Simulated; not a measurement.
# Sr2Ag2As, a composed functional: a self-consistent calculation at fixed positions

Program: an electronic-structure code (development build), plane waves with its own PAW datasets. The cell is a crystal's, with a point defect. It was generated, and needn't be a real material.

## Input

Lengths are in Å, energies in eV and positions fractional. Keys for the starting density, mixing and convergence are left out.

```yaml
crystal:
  lattice:
    - [4.640228, -0.017708, -0.148878]
    - [-2.33545, 4.104764, 0.103077]
    - [-0.272544, 0.060537, 8.155464]
  atoms:
    - { symbol: Sr, position: [0.002427, 0.009018, 0.006374] }
    - { symbol: Sr, position: [0.01186, 0.994234, 0.513104] }
    - { symbol: Ag, position: [0.331167, 0.66116, 0.75953] }
    - { symbol: Ag, position: [0.667478, 0.34209, 0.240694] }
    - { symbol: As, position: [0.665025, 0.327279, 0.775719] }
kpoints:
  mp_grid: { grid: [5, 5, 3], shift: [0.5, 0.0, 0.0] }
magnetization:
  spin_polarized: false
scf:
  occupations: { method: gaussian, width: 0.0612 }
  lower_state_search: "off"
hamiltonian:
  pseudopotentials: { kind: paw }
  xc:
    exchange: { pbe: { weight: 1.0, kappa: 1.177, mu: 0.2601 } }
    correlation: pbesol
basis:
  ecutwfc: 420
```

## Result

- Free energy: -27326.1173 eV per cell, -5465.2235 eV per atom (its zero depends on the PAW datasets)
- Energy extrapolated to zero smearing: -27326.1158 eV per cell
- Valence electrons: 73
- k-points at the start of the run: 38
- Spin: not polarised

Electrons near each atom are the smooth valence density's integral over a sphere (radii in Å: Sr 1.40, Ag 1.40, As 1.40). The spheres may overlap, only waves up to 11 Å⁻¹ are summed, and the values aren't ionic charges.

| Atom | Electrons |
|---|---|
| Sr 1 | 8.02 |
| Sr 2 | 7.98 |
| Ag 3 | 18.11 |
| Ag 4 | 18.01 |
| As 5 | 14.06 |

Long-wave Fourier components of the smooth valence density, as its integral over the cell times exp(-iG·r), in electrons:

| h k l | d, Å | Re | Im |
|---|---|---|---|
| 0 0 1 | 8.142 | 4.42 | 14.2 |
| 0 1 0 | 4.096 | -9.53 | -10.6 |
| 0 0 2 | 4.071 | -29.1 | 2.32 |
| 1 -1 0 | 4.044 | -8.17 | -10.8 |
| 1 0 0 | 4.021 | -8.68 | 9.67 |
| 1 -1 -1 | 3.718 | 14.0 | 5.32 |
| 0 1 1 | 3.679 | -15.9 | -6.85 |
| 1 0 -1 | 3.679 | -17.0 | 7.23 |
| 0 1 -1 | 3.638 | 12.4 | 2.57 |
| 1 0 1 | 3.536 | 13.3 | -3.36 |
| 1 -1 1 | 3.533 | -16.9 | -6.55 |
| 1 -1 -2 | 2.966 | 25.7 | 10.7 |
| 1 0 -2 | 2.935 | 26.1 | -5.68 |
| 0 1 2 | 2.908 | 26.7 | 5.43 |

This state isn't known to be the ground state.
